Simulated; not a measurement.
# V2Mg2O8Ba2, PBE: a self-consistent calculation at fixed positions

Program: an electronic-structure code (development build), plane waves with its own PAW datasets. The cell is a known structure type with other elements put in, at an estimated volume. It was generated, and needn't be a real material.

## Input

Lengths are in Å, energies in eV and positions fractional. Keys for the starting density, mixing and convergence are left out.

```yaml
crystal:
  lattice:
    - [3.082997, 4.717533, 0.0]
    - [3.082997, -4.717533, 0.0]
    - [0.0, 0.0, -6.83405]
  atoms:
    - { symbol: V, position: [0.851, 0.149, 0.75] }
    - { symbol: V, position: [0.149, 0.851, 0.25] }
    - { symbol: Mg, position: [0.5, 0.5, 0.0] }
    - { symbol: Mg, position: [0.5, 0.5, 0.5] }
    - { symbol: O, position: [0.7335, 0.7717, 0.75] }
    - { symbol: O, position: [0.2665, 0.2283, 0.25] }
    - { symbol: O, position: [0.7717, 0.7335, 0.25] }
    - { symbol: O, position: [0.2283, 0.2665, 0.75] }
    - { symbol: O, position: [0.2584, 0.7416, 0.4686] }
    - { symbol: O, position: [0.7416, 0.2584, 0.9686] }
    - { symbol: O, position: [0.7416, 0.2584, 0.5314] }
    - { symbol: O, position: [0.2584, 0.7416, 0.0314] }
    - { symbol: Ba, position: [0.1641, 0.8359, 0.75] }
    - { symbol: Ba, position: [0.8359, 0.1641, 0.25] }
kpoints:
  mp_grid: { grid: [4, 4, 3], shift: [0.0, 0.0, 0.0] }
magnetization:
  spin_polarized: false
scf:
  occupations: { method: fermi_dirac }
  lower_state_search: "off"
hamiltonian:
  pseudopotentials: { kind: paw }
  xc: pbe
basis:
  ecutwfc: 420
```

## Result

- Free energy: -26119.4992 eV per cell, -1865.6785 eV per atom (its zero depends on the PAW datasets)
- Energy extrapolated to zero smearing: -26119.3038 eV per cell
- Valence electrons: 114
- k-points at the start of the run: 14
- Spin: not polarised

Electrons near each atom are the smooth valence density's integral over a sphere (radii in Å: V 1.40, Mg 1.40, O 0.95, Ba 1.40). The spheres may overlap, only waves up to 11 Å⁻¹ are summed, and the values aren't ionic charges.

| Atom | Electrons |
|---|---|
| V 1 | 13.18 |
| V 2 | 13.18 |
| Mg 3 | 8.84 |
| Mg 4 | 8.84 |
| O 5 | 5.66 |
| O 6 | 5.66 |
| O 7 | 5.66 |
| O 8 | 5.66 |
| O 9 | 5.74 |
| O 10 | 5.74 |
| O 11 | 5.74 |
| O 12 | 5.74 |
| Ba 13 | 7.94 |
| Ba 14 | 7.94 |

Long-wave Fourier components of the smooth valence density, as its integral over the cell times exp(-iG·r), in electrons:

| h k l | d, Å | Re | Im |
|---|---|---|---|
| 0 1 0 | 5.162 | 1.89 | 0.00 |
| 1 0 0 | 5.162 | 1.89 | 0.00 |
| 1 -1 0 | 4.718 | 3.90 | 0.00 |
| 0 1 1 | 4.119 | 10.4 | 0.00 |
| 0 1 -1 | 4.119 | -10.4 | 0.00 |
| 1 0 1 | 4.119 | -10.4 | 0.00 |
| 1 0 -1 | 4.119 | 10.4 | 0.00 |
| 1 -1 1 | 3.882 | -13.6 | 0.00 |
| 1 -1 -1 | 3.882 | 13.6 | 0.00 |
| 0 0 2 | 3.417 | -13.5 | 0.00 |
| 1 1 0 | 3.083 | 38.3 | 0.00 |
| 0 1 2 | 2.849 | -27.7 | 0.00 |
| 0 1 -2 | 2.849 | -27.7 | 0.00 |
| 1 0 2 | 2.849 | -27.7 | 0.00 |

This state isn't known to be the ground state.
